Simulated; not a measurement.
# SrF2, a composed functional: a self-consistent calculation at fixed positions

Program: an electronic-structure code (development build), plane waves with its own PAW datasets. The cell matches entry 9016413 of the Crystallography Open Database, at 0.994 times its volume per atom.

## Input

Lengths are in Å, energies in eV and positions fractional. Keys for the starting density, mixing and convergence are left out.

```yaml
crystal:
  lattice:
    - [0.0, 2.85108431, 2.85108431]
    - [2.85108431, 0.0, 2.85108431]
    - [2.85108431, 2.85108431, 0.0]
  atoms:
    - { symbol: Sr, position: [0.0, 0.0, 0.0] }
    - { symbol: F, position: [0.25, 0.25, 0.25] }
    - { symbol: F, position: [0.75, 0.75, 0.75] }
kpoints:
  mp_grid: { grid: [6, 6, 6], shift: [0.0, 0.0, 0.0] }
magnetization:
  spin_polarized: false
scf:
  occupations: { method: gaussian, width: 0.0628 }
  lower_state_search: "off"
hamiltonian:
  pseudopotentials: { kind: paw }
  xc: { exchange: { b88: 0.34, slater: 0.66 }, correlation: pbe }
basis:
  ecutwfc: 420
```

## Result

- Free energy: -5046.7261 eV per cell, -1682.2420 eV per atom (its zero depends on the PAW datasets)
- Energy extrapolated to zero smearing: -5046.7261 eV per cell
- Valence electrons: 24
- k-points at the start of the run: 16
- Spin: not polarised

Electrons near each atom are the smooth valence density's integral over a sphere (radii in Å: Sr 1.40, F 0.96). The spheres may overlap, only waves up to 11 Å⁻¹ are summed, and the values aren't ionic charges.

| Atom | Electrons |
|---|---|
| Sr 1 | 8.12 |
| F 2 | 6.70 |
| F 3 | 6.70 |

Long-wave Fourier components of the smooth valence density, as its integral over the cell times exp(-iG·r), in electrons:

| h k l | d, Å | Re | Im |
|---|---|---|---|
| 0 0 1 | 3.292 | 5.21 | 0.00 |
| 0 1 0 | 3.292 | 5.21 | 0.00 |
| 1 0 0 | 3.292 | 5.21 | 0.00 |
| 1 1 1 | 3.292 | 5.21 | 0.00 |
| 0 1 1 | 2.851 | -6.37 | 0.00 |
| 1 0 1 | 2.851 | -6.37 | 0.00 |
| 1 1 0 | 2.851 | -6.37 | 0.00 |
| 0 1 -1 | 2.016 | 10.4 | 0.00 |
| 1 0 -1 | 2.016 | 10.4 | 0.00 |
| 1 1 2 | 2.016 | 10.4 | 0.00 |
| 1 2 1 | 2.016 | 10.4 | 0.00 |
| 1 -1 0 | 2.016 | 10.4 | 0.00 |
| 2 1 1 | 2.016 | 10.4 | 0.00 |
| 0 1 2 | 1.719 | 1.45 | 0.00 |

This state isn't known to be the ground state.
